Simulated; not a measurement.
# CoN6C6H3, PBE: a self-consistent calculation at fixed positions

Program: an electronic-structure code (development build), plane waves with its own PAW datasets. The cell is strained, with displaced atoms. It was generated, and needn't be a real material.

## Input

Lengths are in Å, energies in eV and positions fractional. Keys for the starting density, mixing and convergence are left out.

```yaml
crystal:
  lattice:
    - [6.544352, 0.154502, 0.174676]
    - [-3.138373, 5.595529, -0.174478]
    - [0.155794, -0.089744, 5.471067]
  atoms:
    - { symbol: Co, position: [0.000879, 0.001976, 0.000321] }
    - { symbol: "N", position: [0.382639, 0.003287, 0.320956] }
    - { symbol: "N", position: [0.001754, 0.377056, 0.325344] }
    - { symbol: "N", position: [0.625931, 0.63056, 0.320684] }
    - { symbol: "N", position: [0.998998, 0.617972, 0.68364] }
    - { symbol: "N", position: [0.623333, 0.002238, 0.67849] }
    - { symbol: "N", position: [0.383452, 0.377843, 0.674112] }
    - { symbol: C, position: [0.234856, 0.997983, 0.198579] }
    - { symbol: C, position: [0.997668, 0.233582, 0.198689] }
    - { symbol: C, position: [0.77483, 0.766747, 0.189913] }
    - { symbol: C, position: [0.994995, 0.754648, 0.80936] }
    - { symbol: C, position: [0.766457, 0.000793, 0.806317] }
    - { symbol: C, position: [0.2388, 0.239187, 0.807038] }
    - { symbol: H, position: [0.49516, 0.99595, 0.500586] }
    - { symbol: H, position: [0.000565, 0.49942, 0.497987] }
    - { symbol: H, position: [0.497493, 0.502546, 0.500901] }
kpoints:
  mp_grid: { grid: [3, 3, 4], shift: [0.0, 0.0, 0.0] }
magnetization:
  spin_polarized: false
scf:
  occupations: { method: fermi_dirac }
  lower_state_search: "off"
hamiltonian:
  pseudopotentials: { kind: paw }
  xc: pbe
basis:
  ecutwfc: 420
```

## Result

- Free energy: -8977.6496 eV per cell, -561.1031 eV per atom (its zero depends on the PAW datasets)
- Energy extrapolated to zero smearing: -8977.6496 eV per cell
- Valence electrons: 74
- k-points at the start of the run: 19
- Spin: not polarised

Electrons near each atom are the smooth valence density's integral over a sphere (radii in Å: Co 1.39, N 1.02, C 1.06, H 0.66). The spheres may overlap, only waves up to 11 Å⁻¹ are summed, and the values aren't ionic charges.

| Atom | Electrons |
|---|---|
| Co 1 | 18.53 |
| N 2 | 5.31 |
| N 3 | 5.58 |
| N 4 | 5.31 |
| N 5 | 5.61 |
| N 6 | 5.28 |
| N 7 | 5.33 |
| C 8 | 4.46 |
| C 9 | 4.92 |
| C 10 | 4.52 |
| C 11 | 4.96 |
| C 12 | 4.43 |
| C 13 | 4.47 |
| H 14 | 0.69 |
| H 15 | 0.82 |
| H 16 | 0.71 |

Long-wave Fourier components of the smooth valence density, as the integral over the cell of the density times exp(-iG·r), in electrons:

| h k l | d, Å | Re | Im |
|---|---|---|---|
| 1 0 0 | 5.781 | 18.8 | 0.31 |
| 0 1 0 | 5.666 | 18.5 | -0.22 |
| 1 -1 0 | 5.543 | 18.3 | 0.06 |
| 0 0 1 | 5.463 | 8.21 | -0.06 |
| 1 0 1 | 4.037 | 18.6 | -0.12 |
| 1 -1 1 | 4.022 | 18.8 | -0.48 |
| 0 1 -1 | 4.000 | 18.5 | 0.83 |
| 1 0 -1 | 3.907 | 18.7 | 0.25 |
| 0 1 1 | 3.868 | 18.3 | -0.33 |
| 1 -1 -1 | 3.772 | 17.9 | 0.06 |
| 1 1 0 | 3.341 | -1.81 | 0.16 |
| 2 -1 0 | 3.265 | -1.16 | 0.31 |
| 1 -2 0 | 3.203 | -1.09 | 0.25 |
| 2 0 0 | 2.890 | 17.1 | 0.41 |

This state isn't known to be the ground state. Spin polarisation was switched off, and a magnetic state may lie much lower.
